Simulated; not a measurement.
# SnErAu, HSE06: a self-consistent calculation at fixed positions

Program: an electronic-structure code (development build), plane waves with its own PAW datasets. The cell matches entry 1510129 of the Crystallography Open Database, at 1.005 times its volume per atom.

## Input

Lengths are in Å, energies in eV and positions fractional. Keys for the starting density, mixing and convergence are left out.

```yaml
crystal:
  lattice:
    - [0.0, 3.308669, 3.308669]
    - [3.308669, 0.0, 3.308669]
    - [3.308669, 3.308669, 0.0]
  atoms:
    - { symbol: Sn, position: [0.0, 0.0, 0.0] }
    - { symbol: Er, position: [0.5, 0.5, 0.5], spin: 3.0 }
    - { symbol: Au, position: [0.25, 0.25, 0.25] }
kpoints:
  mp_grid: { grid: [3, 3, 3], shift: [0, 0, 0] }
magnetization:
  spin_polarized: true
scf:
  occupations: { method: fermi_dirac }
hamiltonian:
  pseudopotentials: { kind: paw }
  xc: hse06
basis:
  ecutwfc: 420
```

## Result

The hybrid ran on the mesh above. Its free energy and density were then corrected to a 5×5×5 mesh, by adding the change that a PBE run showed between the two meshes.

- Free energy: -31270.5493 eV per cell, -10423.5164 eV per atom (its zero depends on the PAW datasets)
- Valence electrons: 55
- Spin: collinear
- Total spin moment of the cell: about 3.0 μB

Electrons near each atom are the smooth valence density's integral over a sphere (radii in Å: Sn 1.40, Er 1.40, Au 1.40). The spheres may overlap, only waves up to 11 Å⁻¹ are summed, and the values aren't ionic charges. The spin moments are the program's own, from other spheres that don't overlap.

| Atom | Electrons | Spin moment, μB |
|---|---|---|
| Sn 1 | 12.31 | -0.01 |
| Er 2 | 19.81 | 3.04 |
| Au 3 | 18.09 | 0.00 |

Long-wave Fourier components of the smooth valence density, as its integral over the cell times exp(-iG·r), in electrons:

| h k l | d, Å | Re | Im |
|---|---|---|---|
| 0 1 0 | 3.821 | -6.63 | -14.0 |
| 1 0 0 | 3.821 | -6.63 | -14.0 |
| 0 0 1 | 3.821 | -6.63 | -14.0 |
| 1 1 1 | 3.821 | -6.63 | 14.0 |
| 0 1 1 | 3.309 | 11.3 | 0.00 |
| 1 0 1 | 3.309 | 11.3 | 0.00 |
| 1 1 0 | 3.309 | 11.3 | 0.00 |
| 1 -1 0 | 2.340 | 27.0 | 0.00 |
| 0 1 -1 | 2.340 | 27.0 | 0.00 |
| 1 0 -1 | 2.340 | 27.0 | 0.00 |
| 1 1 2 | 2.340 | 27.0 | 0.00 |
| 1 2 1 | 2.340 | 27.0 | 0.00 |
| 2 1 1 | 2.340 | 27.0 | 0.00 |
| 0 2 1 | 1.995 | -4.90 | 6.87 |

This state isn't known to be the ground state. A hybrid can settle in a wrong state on a partly filled d or f shell, so these values are doubtful.
